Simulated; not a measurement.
# Te6CdSn, a composed functional: a self-consistent calculation at fixed positions

Program: an electronic-structure code (development build), plane waves with its own PAW datasets. The cell is a known structure type with other elements put in, at an estimated volume. It was generated, and needn't be a real material.

## Input

Lengths are in Å, energies in eV and positions fractional. Keys for the starting density, mixing and convergence are left out.

```yaml
crystal:
  lattice:
    - [7.039567, 0.0, 0.0]
    - [-3.519783, 6.096448, 0.0]
    - [0.0, -4.064294, 6.322934]
  atoms:
    - { symbol: Te, position: [0.421, 0.23, 0.249] }
    - { symbol: Te, position: [0.019, 0.44, 0.249] }
    - { symbol: Te, position: [0.809, 0.828, 0.249] }
    - { symbol: Te, position: [0.579, 0.77, 0.751] }
    - { symbol: Te, position: [0.981, 0.56, 0.751] }
    - { symbol: Te, position: [0.191, 0.172, 0.751] }
    - { symbol: Cd, position: [0.5, 0.0, 0.5] }
    - { symbol: Sn, position: [0.0, 0.0, 0.0] }
kpoints:
  mp_grid: { grid: [2, 2, 2], shift: [0, 0, 0] }
magnetization:
  spin_polarized: false
scf:
  occupations: { method: gaussian, width: 0.0394 }
hamiltonian:
  pseudopotentials: { kind: paw }
  xc:
    exchange: pbe
    correlation: pbe
    exx: [{ coeff: 0.227, omega: 1.057 }, { coeff: 0.096 }]
basis:
  ecutwfc: 420
```

## Result

The hybrid ran on the mesh above. Its free energy and density were then corrected to a 3×4×3 mesh, by adding the change that a PBE run showed between the two meshes.

- Free energy: -56181.2580 eV per cell, -7022.6572 eV per atom (its zero depends on the PAW datasets)
- Valence electrons: 130
- k-points at the start of the run: 4
- Spin: not polarised

Electrons near each atom are the smooth valence density's integral over a sphere (radii in Å: Te 1.40, Cd 1.40, Sn 1.40). The spheres may overlap, only waves up to 11 Å⁻¹ are summed, and the values aren't ionic charges.

| Atom | Electrons |
|---|---|
| Te 1 | 13.98 |
| Te 2 | 13.98 |
| Te 3 | 13.98 |
| Te 4 | 13.98 |
| Te 5 | 13.98 |
| Te 6 | 13.98 |
| Cd 7 | 18.51 |
| Sn 8 | 12.55 |

Long-wave Fourier components of the smooth valence density, as its integral over the cell times exp(-iG·r), in electrons:

| h k l | d, Å | Re | Im |
|---|---|---|---|
| 0 0 1 | 6.323 | -5.41 | 0.00 |
| 0 1 -1 | 5.804 | 6.93 | 0.00 |
| 1 0 0 | 5.804 | 6.93 | 0.00 |
| 1 -1 0 | 5.804 | 6.91 | 0.00 |
| 0 1 0 | 5.128 | 19.6 | 0.00 |
| 1 0 -1 | 5.128 | 19.6 | 0.00 |
| 1 -1 1 | 5.128 | 19.6 | 0.00 |
| 1 -1 -1 | 3.743 | 32.2 | 0.00 |
| 0 1 -2 | 3.743 | 32.2 | 0.00 |
| 1 0 1 | 3.743 | 32.2 | 0.00 |
| 1 1 -1 | 3.520 | -4.24 | 0.00 |
| 1 -2 1 | 3.520 | -4.23 | 0.00 |
| 2 -1 0 | 3.520 | -4.24 | 0.00 |
| 0 1 1 | 3.221 | -15.0 | 0.00 |

This state isn't known to be the ground state.
